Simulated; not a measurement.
# Cu4O6Rb4, PBE +U: a self-consistent calculation at fixed positions

Program: an electronic-structure code (development build), plane waves with its own PAW datasets. The cell is a known structure type with other elements put in, then strained and with its atoms displaced. It was generated, and needn't be a real material.

## Input

Lengths are in Å, energies in eV and positions fractional. Keys for the starting density, mixing and convergence are left out.

```yaml
crystal:
  lattice:
    - [-0.029333, 7.012292, 0.031797]
    - [6.918857, -0.029333, -0.034891]
    - [3.476438, 3.462612, -6.297353]
  atoms:
    - { symbol: Cu, position: [0.505759, 0.500999, 0.99864], spin: 1.0 }
    - { symbol: Cu, position: [0.500649, 0.003691, 0.495115], spin: -1.0 }
    - { symbol: Cu, position: [0.998068, 0.497412, 0.999498], spin: 1.0 }
    - { symbol: Cu, position: [0.500748, 0.502223, 0.499748], spin: -1.0 }
    - { symbol: O, position: [0.388063, 0.138766, 0.721469], spin: 0.0 }
    - { symbol: O, position: [0.145727, 0.392283, 0.211361], spin: 0.0 }
    - { symbol: O, position: [0.597197, 0.854927, 0.29206], spin: 0.0 }
    - { symbol: O, position: [0.848738, 0.608936, 0.789977], spin: 0.0 }
    - { symbol: Rb, position: [0.003628, 0.001724, 0.998159], spin: 0.0 }
    - { symbol: Rb, position: [0.001975, 0.504747, 0.494242], spin: 0.0 }
    - { symbol: Rb, position: [0.495002, 0.998898, 0.005861], spin: 0.0 }
    - { symbol: Rb, position: [0.99794, 0.997751, 0.504521], spin: 0.0 }
    - { symbol: O, position: [0.627922, 0.372122, 0.2439], spin: 0.0 }
    - { symbol: O, position: [0.370131, 0.624687, 0.756657], spin: 0.0 }
kpoints:
  mp_grid: { grid: [3, 3, 3], shift: [0.0, 0.0, 0.0] }
magnetization:
  spin_polarized: true
scf:
  occupations: { method: fermi_dirac, width: 0.0403 }
hamiltonian:
  pseudopotentials: { kind: paw }
  xc: pbe
  hubbard:
    projectors: all-electron-ortho-atomic
    sites: [{ species: Cu, l: d, u: 3.11, j: 0.52 }]
basis:
  ecutwfc: 420
```

## Result

- Free energy: -42962.8088 eV per cell, -3068.7721 eV per atom (its zero depends on the PAW datasets)
- Energy extrapolated to zero smearing: -42962.8078 eV per cell
- Valence electrons: 148
- k-points at the start of the run: 14
- Spin: collinear
- Total spin moment of the cell: about 0.0 μB

Electrons near each atom are the smooth valence density's integral over a sphere (radii in Å: Cu 1.40, O 0.95, Rb 1.40). The spheres may overlap, only waves up to 11 Å⁻¹ are summed, and the values aren't ionic charges. The spin moments are the program's own, from other spheres that don't overlap.

| Atom | Electrons | Spin moment, μB |
|---|---|---|
| Cu 1 | 18.05 | 0.39 |
| Cu 2 | 18.03 | -0.39 |
| Cu 3 | 18.02 | 0.38 |
| Cu 4 | 18.01 | -0.37 |
| O 5 | 5.49 | -0.16 |
| O 6 | 5.48 | 0.17 |
| O 7 | 5.50 | -0.18 |
| O 8 | 5.50 | 0.18 |
| Rb 9 | 7.51 | 0.00 |
| Rb 10 | 7.52 | 0.00 |
| Rb 11 | 7.54 | 0.00 |
| Rb 12 | 7.54 | 0.00 |
| O 13 | 5.36 | 0.02 |
| O 14 | 5.34 | -0.05 |

Long-wave Fourier components of the smooth valence density, as its integral over the cell times exp(-iG·r), in electrons:

| h k l | d, Å | Re | Im |
|---|---|---|---|
| 0 0 1 | 6.295 | 0.77 | -0.50 |
| 1 0 0 | 6.150 | -31.2 | 0.25 |
| 1 0 1 | 6.103 | 30.6 | 1.02 |
| 0 1 1 | 6.089 | -31.6 | -0.94 |
| 0 1 0 | 6.038 | -30.8 | 0.04 |
| 1 -1 0 | 4.946 | -0.13 | -0.96 |
| 1 1 1 | 4.904 | 0.15 | -0.95 |
| 1 -1 -1 | 3.915 | -10.2 | -2.49 |
| 1 1 2 | 3.870 | 10.4 | -2.20 |
| 1 1 0 | 3.867 | -10.2 | -1.64 |
| 1 -1 1 | 3.864 | 10.4 | 0.88 |
| 1 0 -1 | 3.616 | 18.3 | -0.51 |
| 0 1 2 | 3.604 | -19.5 | 0.11 |
| 1 0 2 | 3.587 | -17.8 | -0.23 |

This state isn't known to be the ground state.
